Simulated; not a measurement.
# Sc2Au2Si, a composed functional: a self-consistent calculation at fixed positions

Program: an electronic-structure code (development build), plane waves with its own PAW datasets. The cell is a crystal's, with a point defect. It was generated, and needn't be a real material.

## Input

Lengths are in Å, energies in eV and positions fractional. Keys for the starting density, mixing and convergence are left out.

```yaml
crystal:
  lattice:
    - [4.176313, 0.025797, 0.002565]
    - [-2.065815, 3.543098, -0.063107]
    - [0.004143, -0.115303, 6.791822]
  atoms:
    - { symbol: Sc, position: [0.989403, 0.993822, 0.501822] }
    - { symbol: Au, position: [0.666049, 0.329365, 0.21073] }
    - { symbol: Au, position: [0.659173, 0.333106, 0.777873] }
    - { symbol: Sc, position: [0.994971, 0.994005, 0.004369] }
    - { symbol: Si, position: [0.330982, 0.664333, 0.290765] }
kpoints:
  mp_grid: { grid: [3, 3, 2], shift: [0, 0, 0] }
magnetization:
  spin_polarized: false
scf:
  occupations: { method: fermi_dirac }
hamiltonian:
  pseudopotentials: { kind: paw }
  xc:
    exchange: pbe
    correlation: pbe
    exx: [{ coeff: 0.241, omega: 0.639 }, { coeff: 0.088 }]
basis:
  ecutwfc: 420
```

## Result

The hybrid ran on the mesh above. Its free energy and density were then corrected to a 5×5×3 mesh, by adding the change that a PBE run showed between the two meshes.

- Free energy: -31213.3981 eV per cell, -6242.6796 eV per atom (its zero depends on the PAW datasets)
- Valence electrons: 64
- k-points at the start of the run: 10
- Spin: not polarised

Electrons near each atom are the smooth valence density's integral over a sphere (radii in Å: Sc 1.40, Au 1.40, Si 1.40). The spheres may overlap, only waves up to 11 Å⁻¹ are summed, and the values aren't ionic charges.

| Atom | Electrons |
|---|---|
| Sc 1 | 9.39 |
| Au 2 | 18.26 |
| Au 3 | 17.89 |
| Sc 4 | 9.52 |
| Si 5 | 3.68 |

Long-wave Fourier components of the smooth valence density, as its integral over the cell times exp(-iG·r), in electrons:

| h k l | d, Å | Re | Im |
|---|---|---|---|
| 0 0 1 | 6.789 | 6.36 | -2.91 |
| 1 0 0 | 3.620 | -0.61 | 22.2 |
| 1 -1 0 | 3.581 | 0.27 | -21.8 |
| 0 1 0 | 3.554 | 0.24 | -21.3 |
| 0 0 2 | 3.394 | -11.0 | -1.48 |
| 1 0 -1 | 3.216 | -1.52 | 4.64 |
| 0 1 -1 | 3.194 | -3.39 | -4.94 |
| 1 -1 1 | 3.192 | -0.73 | -3.98 |
| 1 0 1 | 3.173 | -3.39 | 4.35 |
| 1 -1 -1 | 3.143 | -3.89 | -5.96 |
| 0 1 1 | 3.105 | -1.25 | -4.67 |
| 0 1 -2 | 2.498 | 20.7 | 15.3 |
| 1 0 -2 | 2.497 | 18.4 | -14.0 |
| 1 -1 2 | 2.487 | 18.0 | 15.2 |

This state isn't known to be the ground state.
